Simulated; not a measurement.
# Au4B4Cl2, r2SCAN: a self-consistent calculation at fixed positions

Program: an electronic-structure code (development build), plane waves with its own PAW datasets. The cell is a known structure type with other elements put in, at an estimated volume, with no exact symmetry. It was generated, and needn't be a real material.

## Input

Lengths are in Å, energies in eV and positions fractional. Keys for the starting density, mixing and convergence are left out.

```yaml
crystal:
  lattice:
    - [0.07382806, 5.09949351, 3.13455696]
    - [0.00488556, -5.08981384, 3.11899288]
    - [5.77331076, 0.03554022, -3.05264557]
  atoms:
    - { symbol: Au, position: [0.734198, 0.491907, 0.976148] }
    - { symbol: Au, position: [0.994027, 0.775155, 0.531536] }
    - { symbol: Au, position: [0.266833, 0.513215, 0.013261] }
    - { symbol: Au, position: [0.000551, 0.316566, 0.526857] }
    - { symbol: B, position: [0.711602, 0.793777, 0.253043] }
    - { symbol: B, position: [0.065949, 0.505504, 0.265247] }
    - { symbol: B, position: [0.281412, 0.205305, 0.733566] }
    - { symbol: B, position: [0.922889, 0.544742, 0.771238] }
    - { symbol: Cl, position: [0.357682, 0.164894, 0.259959] }
    - { symbol: Cl, position: [0.631084, 0.851249, 0.727944] }
kpoints:
  mp_grid: { grid: [4, 4, 3], shift: [0.5, 0.5, 0.5] }
magnetization:
  spin_polarized: false
scf:
  occupations: { method: cold, width: 0.1015 }
  lower_state_search: "off"
hamiltonian:
  pseudopotentials: { kind: paw }
  xc: r2scan
basis:
  ecutwfc: 500
```

## Result

- Free energy: -55439.0554 eV per cell, -5543.9055 eV per atom (its zero depends on the PAW datasets)
- Energy extrapolated to zero smearing: -55439.0560 eV per cell
- Valence electrons: 102
- k-points at the start of the run: 24
- Spin: not polarised

Electrons near each atom are the smooth valence density's integral over a sphere (radii in Å: Au 1.40, B 1.15, Cl 1.28). The spheres may overlap, only waves up to 11 Å⁻¹ are summed, and the values aren't ionic charges.

| Atom | Electrons |
|---|---|
| Au 1 | 18.08 |
| Au 2 | 17.99 |
| Au 3 | 17.93 |
| Au 4 | 17.94 |
| B 5 | 2.36 |
| B 6 | 2.40 |
| B 7 | 2.49 |
| B 8 | 2.84 |
| Cl 9 | 6.11 |
| Cl 10 | 6.12 |

Long-wave Fourier components of the smooth valence density, as its integral over the cell times exp(-iG·r), in electrons:

| h k l | d, Å | Re | Im |
|---|---|---|---|
| 0 0 1 | 5.811 | -1.06 | 7.02 |
| 1 -1 0 | 5.094 | 1.00 | -1.36 |
| 1 0 0 | 4.903 | 23.6 | 0.33 |
| 0 1 0 | 4.865 | -31.7 | 1.97 |
| 0 1 -1 | 4.813 | -21.6 | 0.51 |
| 1 0 -1 | 4.797 | -23.0 | -5.85 |
| 1 -1 1 | 3.857 | 1.77 | -0.28 |
| 1 -1 -1 | 3.805 | 5.09 | 1.20 |
| 1 0 1 | 3.179 | -33.2 | 3.80 |
| 0 1 1 | 3.154 | -25.9 | -1.40 |
| 1 1 -1 | 3.126 | 4.06 | -0.39 |
| 0 1 -2 | 3.111 | -30.4 | 2.63 |
| 1 0 -2 | 3.093 | 27.6 | 7.96 |
| 2 -1 0 | 2.911 | 11.8 | -1.62 |

This state isn't known to be the ground state.
